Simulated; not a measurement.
# Co4Rh4O8, PBE +U: a self-consistent calculation at fixed positions

Program: an electronic-structure code (development build), plane waves with its own PAW datasets. The cell is a known structure type with other elements put in, then strained and with its atoms displaced. It was generated, and needn't be a real material.

## Input

Lengths are in Å, energies in eV and positions fractional. Keys for the starting density, mixing and convergence are left out.

```yaml
crystal:
  lattice:
    - [5.317474, 0.060209, 0.00106]
    - [0.075749, 6.799197, -0.099852]
    - [0.001005, -0.075239, 5.237738]
  atoms:
    - { symbol: Co, position: [0.056466, 0.122371, 0.993694] }
    - { symbol: Co, position: [0.913877, 0.870879, 0.486755] }
    - { symbol: Co, position: [0.432306, 0.613723, 0.511333] }
    - { symbol: Co, position: [0.559812, 0.369366, 0.006651] }
    - { symbol: Rh, position: [0.40533, 0.15324, 0.511522] }
    - { symbol: Rh, position: [0.584827, 0.859459, 0.015197] }
    - { symbol: Rh, position: [0.089529, 0.616588, 0.998146] }
    - { symbol: Rh, position: [0.873868, 0.362613, 0.498408] }
    - { symbol: O, position: [0.094389, 0.111054, 0.346958] }
    - { symbol: O, position: [0.986545, 0.906847, 0.813812] }
    - { symbol: O, position: [0.459929, 0.589868, 0.839632] }
    - { symbol: O, position: [0.527935, 0.367993, 0.313161] }
    - { symbol: O, position: [0.392346, 0.146631, 0.892112] }
    - { symbol: O, position: [0.618224, 0.890686, 0.440011] }
    - { symbol: O, position: [0.143792, 0.599021, 0.433499] }
    - { symbol: O, position: [0.878862, 0.385045, 0.911422] }
kpoints:
  mp_grid: { grid: [4, 3, 4], shift: [0.0, 0.0, 0.0] }
magnetization:
  spin_polarized: true
scf:
  occupations: { method: tetrahedron }
hamiltonian:
  pseudopotentials: { kind: paw }
  xc: pbe
  hubbard:
    projectors: all-electron-ortho-atomic
    sites: [{ species: Co, l: d, u_eff: 4.15 }]
basis:
  ecutwfc: 420
```

## Result

- Free energy: -50628.3542 eV per cell, -3164.2721 eV per atom (its zero depends on the PAW datasets)
- Valence electrons: 184
- k-points at the start of the run: 26
- Spin: collinear
- Total spin moment of the cell: about 0.1 μB

Electrons near each atom are the smooth valence density's integral over a sphere (radii in Å: Co 1.39, Rh 1.40, O 0.95). The spheres may overlap, only waves up to 11 Å⁻¹ are summed, and the values aren't ionic charges. The spin moments are the program's own, from other spheres that don't overlap.

| Atom | Electrons | Spin moment, μB |
|---|---|---|
| Co 1 | 17.42 | 2.20 |
| Co 2 | 17.95 | -1.95 |
| Co 3 | 18.15 | 1.93 |
| Co 4 | 18.60 | -1.94 |
| Rh 5 | 16.64 | 0.66 |
| Rh 6 | 15.89 | 1.07 |
| Rh 7 | 16.04 | -0.95 |
| Rh 8 | 16.10 | -0.83 |
| O 9 | 5.74 | -0.01 |
| O 10 | 5.75 | 0.01 |
| O 11 | 5.79 | -0.01 |
| O 12 | 5.92 | 0.02 |
| O 13 | 5.73 | 0.12 |
| O 14 | 5.83 | 0.11 |
| O 15 | 5.80 | -0.06 |
| O 16 | 5.74 | -0.17 |

Long-wave Fourier components of the smooth valence density, as its integral over the cell times exp(-iG·r), in electrons:

| h k l | d, Å | Re | Im |
|---|---|---|---|
| 0 1 0 | 6.796 | -3.94 | -5.83 |
| 1 0 0 | 5.316 | -4.30 | 0.47 |
| 0 0 1 | 5.236 | -1.26 | 1.73 |
| 1 1 0 | 4.234 | 12.3 | 4.28 |
| 0 1 -1 | 4.207 | 1.43 | -5.45 |
| 1 -1 0 | 4.142 | 14.9 | -1.15 |
| 0 1 1 | 4.091 | -3.71 | -6.87 |
| 1 0 1 | 3.732 | 3.29 | -1.07 |
| 1 0 -1 | 3.729 | 0.07 | -2.41 |
| 0 2 0 | 3.398 | -0.16 | 1.02 |
| 1 1 -1 | 3.321 | -2.14 | -8.55 |
| 1 -1 1 | 3.278 | -0.78 | -2.68 |
| 1 1 1 | 3.264 | 2.46 | -4.44 |
| 1 -1 -1 | 3.220 | -3.38 | -2.43 |

This state isn't known to be the ground state.
